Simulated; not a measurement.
# Pr2V2O2As2, PBE: a self-consistent calculation at fixed positions

Program: an electronic-structure code (development build), plane waves with its own PAW datasets. The cell is a known structure type with other elements put in, at an estimated volume. It was generated, and needn't be a real material.

## Input

Lengths are in Å, energies in eV and positions fractional. Keys for the starting density, mixing and convergence are left out.

```yaml
crystal:
  lattice:
    - [4.0607263, 0.0, 0.0]
    - [0.0, 4.0607263, 0.0]
    - [0.0, 0.0, 8.75832927]
  atoms:
    - { symbol: Pr, position: [0.25, 0.25, 0.1399], spin: 2.0 }
    - { symbol: Pr, position: [0.75, 0.75, 0.8601], spin: 2.0 }
    - { symbol: V, position: [0.75, 0.25, 0.5], spin: 2.0 }
    - { symbol: V, position: [0.25, 0.75, 0.5], spin: 2.0 }
    - { symbol: O, position: [0.75, 0.25, 0.0] }
    - { symbol: O, position: [0.25, 0.75, 0.0] }
    - { symbol: As, position: [0.25, 0.25, 0.6565] }
    - { symbol: As, position: [0.75, 0.75, 0.3435] }
kpoints:
  mp_grid: { grid: [5, 5, 2], shift: [0.5, 0.5, 0.5] }
magnetization:
  spin_polarized: true
scf:
  occupations: { method: fermi_dirac, width: 0.0912 }
hamiltonian:
  pseudopotentials: { kind: paw }
  xc: pbe
basis:
  ecutwfc: 420
```

## Result

- Free energy: -30550.6884 eV per cell, -3818.8361 eV per atom (its zero depends on the PAW datasets)
- Energy extrapolated to zero smearing: -30550.5017 eV per cell
- Valence electrons: 94
- k-points at the start of the run: 25 (the crystal's symmetry wasn't imposed)
- Spin: collinear
- Total spin moment of the cell: about 3.8 μB

Electrons near each atom are the smooth valence density's integral over a sphere (radii in Å: Pr 1.40, V 1.40, O 0.95, As 1.40). The spheres may overlap, only waves up to 11 Å⁻¹ are summed, and the values aren't ionic charges. The spin moments are the program's own, from other spheres that don't overlap.

| Atom | Electrons | Spin moment, μB |
|---|---|---|
| Pr 1 | 10.44 | 1.85 |
| Pr 2 | 10.44 | 1.85 |
| V 3 | 12.35 | 0.65 |
| V 4 | 12.36 | -0.79 |
| O 5 | 5.68 | -0.04 |
| O 6 | 5.68 | -0.05 |
| As 7 | 14.41 | -0.01 |
| As 8 | 14.41 | -0.01 |

Long-wave Fourier components of the smooth valence density, as its integral over the cell times exp(-iG·r), in electrons:

| h k l | d, Å | Re | Im |
|---|---|---|---|
| 0 0 1 | 8.758 | -13.8 | 0.00 |
| 0 0 2 | 4.379 | 18.8 | 0.00 |
| 0 1 1 | 3.684 | 7.82 | -0.01 |
| 0 1 -1 | 3.684 | -7.82 | -0.01 |
| 1 0 1 | 3.684 | 7.82 | 0.01 |
| 1 0 -1 | 3.684 | -7.82 | 0.01 |
| 0 1 2 | 2.978 | -29.4 | -0.01 |
| 0 1 -2 | 2.978 | 29.4 | -0.01 |
| 1 0 2 | 2.978 | -29.4 | 0.01 |
| 1 0 -2 | 2.978 | 29.4 | 0.01 |
| 0 0 3 | 2.919 | 2.52 | 0.00 |
| 1 1 0 | 2.871 | -5.25 | 0.00 |
| 1 -1 0 | 2.871 | 5.25 | 0.00 |
| 1 1 1 | 2.728 | -2.73 | 0.00 |

This state isn't known to be the ground state. An open f shell has many self-consistent states, and a run often ends in a higher one.
